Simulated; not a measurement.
# H12B4, PBE: a self-consistent calculation at fixed positions

Program: an electronic-structure code (development build), plane waves with its own PAW datasets. The cell is strained, with displaced atoms. It was generated, and needn't be a real material.

## Input

Lengths are in Å, energies in eV and positions fractional. Keys for the starting density, mixing and convergence are left out.

```yaml
crystal:
  lattice:
    - [4.52155, 0.025327, 0.128162]
    - [0.037382, 6.615524, -0.024631]
    - [-1.410509, -0.029811, 5.496572]
  atoms:
    - { symbol: H, position: [0.218901, 0.499684, 0.806768] }
    - { symbol: H, position: [0.290449, 0.007973, 0.694699] }
    - { symbol: H, position: [0.78711, 0.496413, 0.198371] }
    - { symbol: H, position: [0.709266, 0.990849, 0.302075] }
    - { symbol: H, position: [0.115179, 0.372098, 0.479015] }
    - { symbol: H, position: [0.386341, 0.876396, 0.023798] }
    - { symbol: H, position: [0.879673, 0.625125, 0.522567] }
    - { symbol: H, position: [0.61576, 0.124771, 0.974417] }
    - { symbol: H, position: [0.796816, 0.353065, 0.666384] }
    - { symbol: H, position: [0.704096, 0.856741, 0.838513] }
    - { symbol: H, position: [0.205354, 0.647056, 0.332064] }
    - { symbol: H, position: [0.297907, 0.146573, 0.169539] }
    - { symbol: B, position: [0.993694, 0.460852, 0.642363] }
    - { symbol: B, position: [0.504128, 0.961272, 0.858798] }
    - { symbol: B, position: [0.001648, 0.540537, 0.36103] }
    - { symbol: B, position: [0.504297, 0.043815, 0.141775] }
kpoints:
  mp_grid: { grid: [4, 3, 3], shift: [0.5, 0.5, 0.5] }
magnetization:
  spin_polarized: false
scf:
  occupations: { method: fermi_dirac }
  lower_state_search: "off"
hamiltonian:
  pseudopotentials: { kind: paw }
  xc: pbe
basis:
  ecutwfc: 420
```

## Result

- Free energy: -814.5009 eV per cell, -50.9063 eV per atom (its zero depends on the PAW datasets)
- Energy extrapolated to zero smearing: -814.5009 eV per cell
- Valence electrons: 24
- k-points at the start of the run: 18
- Spin: not polarised

Electrons near each atom are the smooth valence density's integral over a sphere (radii in Å: H 0.66, B 1.15). The spheres may overlap, only waves up to 11 Å⁻¹ are summed, and the values aren't ionic charges.

| Atom | Electrons |
|---|---|
| H 1 | 0.75 |
| H 2 | 0.76 |
| H 3 | 0.77 |
| H 4 | 0.78 |
| H 5 | 0.77 |
| H 6 | 0.77 |
| H 7 | 0.79 |
| H 8 | 0.80 |
| H 9 | 0.80 |
| H 10 | 0.82 |
| H 11 | 0.78 |
| H 12 | 0.80 |
| B 13 | 3.55 |
| B 14 | 3.62 |
| B 15 | 3.55 |
| B 16 | 3.60 |

Long-wave Fourier components of the smooth valence density, as its integral over the cell times exp(-iG·r), in electrons:

| h k l | d, Å | Re | Im |
|---|---|---|---|
| 0 1 0 | 6.615 | 0.03 | -0.10 |
| 1 0 0 | 4.411 | -0.11 | 0.18 |
| 0 1 -1 | 4.261 | 6.93 | -0.01 |
| 0 1 1 | 4.228 | 7.04 | -0.04 |
| 1 0 -1 | 3.894 | -7.06 | 0.02 |
| 1 1 0 | 3.686 | -9.85 | 0.10 |
| 1 -1 0 | 3.655 | -9.66 | 0.00 |
| 1 1 -1 | 3.376 | -1.78 | 0.20 |
| 1 -1 -1 | 3.336 | 1.71 | 0.14 |
| 0 2 0 | 3.308 | 7.99 | -0.04 |
| 1 0 1 | 3.129 | -5.68 | 0.04 |
| 0 2 -1 | 2.849 | 3.89 | -0.04 |
| 1 1 1 | 2.831 | 1.32 | 0.16 |
| 0 2 1 | 2.829 | -3.79 | 0.07 |

This state isn't known to be the ground state.
